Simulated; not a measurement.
# Lu3Mn3Ga2Ge, PBE: a self-consistent calculation at fixed positions

Program: an electronic-structure code (development build), plane waves with its own PAW datasets. The cell is a crystal's, with a point defect. It was generated, and needn't be a real material.

## Input

Lengths are in Å, energies in eV and positions fractional. Keys for the starting density, mixing and convergence are left out.

```yaml
crystal:
  lattice:
    - [3.476133, 6.044637, -0.044596]
    - [-3.52344, 6.071949, -0.059869]
    - [0.009321, -0.036807, 4.214827]
  atoms:
    - { symbol: Lu, position: [0.544527, 0.423423, 0.534365] }
    - { symbol: Lu, position: [0.471926, 0.970234, 0.492758] }
    - { symbol: Lu, position: [0.01809, 0.558808, 0.516641] }
    - { symbol: Mn, position: [0.00721, 0.983252, 0.494761] }
    - { symbol: Ga, position: [0.347581, 0.337522, 0.999376] }
    - { symbol: Ga, position: [0.662586, 0.677402, 0.992958] }
    - { symbol: Ge, position: [0.238576, 0.753021, 0.975185] }
    - { symbol: Mn, position: [0.783366, 0.958581, 0.011788] }
    - { symbol: Mn, position: [0.981905, 0.252068, 0.012321] }
kpoints:
  mp_grid: { grid: [3, 3, 4], shift: [0.5, 0.0, 0.5] }
magnetization:
  spin_polarized: false
scf:
  occupations: { method: fermi_dirac }
  lower_state_search: "off"
hamiltonian:
  pseudopotentials: { kind: paw }
  xc: pbe
basis:
  ecutwfc: 420
```

## Result

- Free energy: -67754.0951 eV per cell, -7528.2328 eV per atom (its zero depends on the PAW datasets)
- Energy extrapolated to zero smearing: -67753.8637 eV per cell
- Valence electrons: 160
- k-points at the start of the run: 18
- Spin: not polarised

Electrons near each atom are the smooth valence density's integral over a sphere (radii in Å: Lu 1.40, Mn 1.40, Ga 1.40, Ge 1.40). The spheres may overlap, only waves up to 11 Å⁻¹ are summed, and the values aren't ionic charges.

| Atom | Electrons |
|---|---|
| Lu 1 | 22.89 |
| Lu 2 | 22.87 |
| Lu 3 | 22.87 |
| Mn 4 | 14.30 |
| Ga 5 | 12.27 |
| Ga 6 | 12.30 |
| Ge 7 | 12.98 |
| Mn 8 | 14.32 |
| Mn 9 | 14.11 |

Long-wave Fourier components of the smooth valence density, as its integral over the cell times exp(-iG·r), in electrons:

| h k l | d, Å | Re | Im |
|---|---|---|---|
| 0 1 0 | 6.081 | -3.30 | 6.28 |
| 1 1 0 | 6.058 | -2.99 | 9.35 |
| 1 0 0 | 6.040 | -3.35 | 1.87 |
| 0 0 1 | 4.214 | -15.2 | 5.55 |
| 1 2 0 | 3.510 | -2.44 | -15.8 |
| 1 -1 0 | 3.500 | 1.04 | 1.69 |
| 1 1 -1 | 3.488 | 8.09 | -8.96 |
| 2 1 0 | 3.486 | 5.40 | -0.26 |
| 0 1 -1 | 3.484 | 6.62 | 7.06 |
| 1 0 -1 | 3.464 | 8.31 | 5.85 |
| 1 0 1 | 3.448 | 10.6 | 0.58 |
| 0 1 1 | 3.444 | 3.98 | -8.02 |
| 1 1 1 | 3.432 | 4.52 | -1.04 |
| 0 2 0 | 3.041 | 28.0 | 17.9 |

This state isn't known to be the ground state.
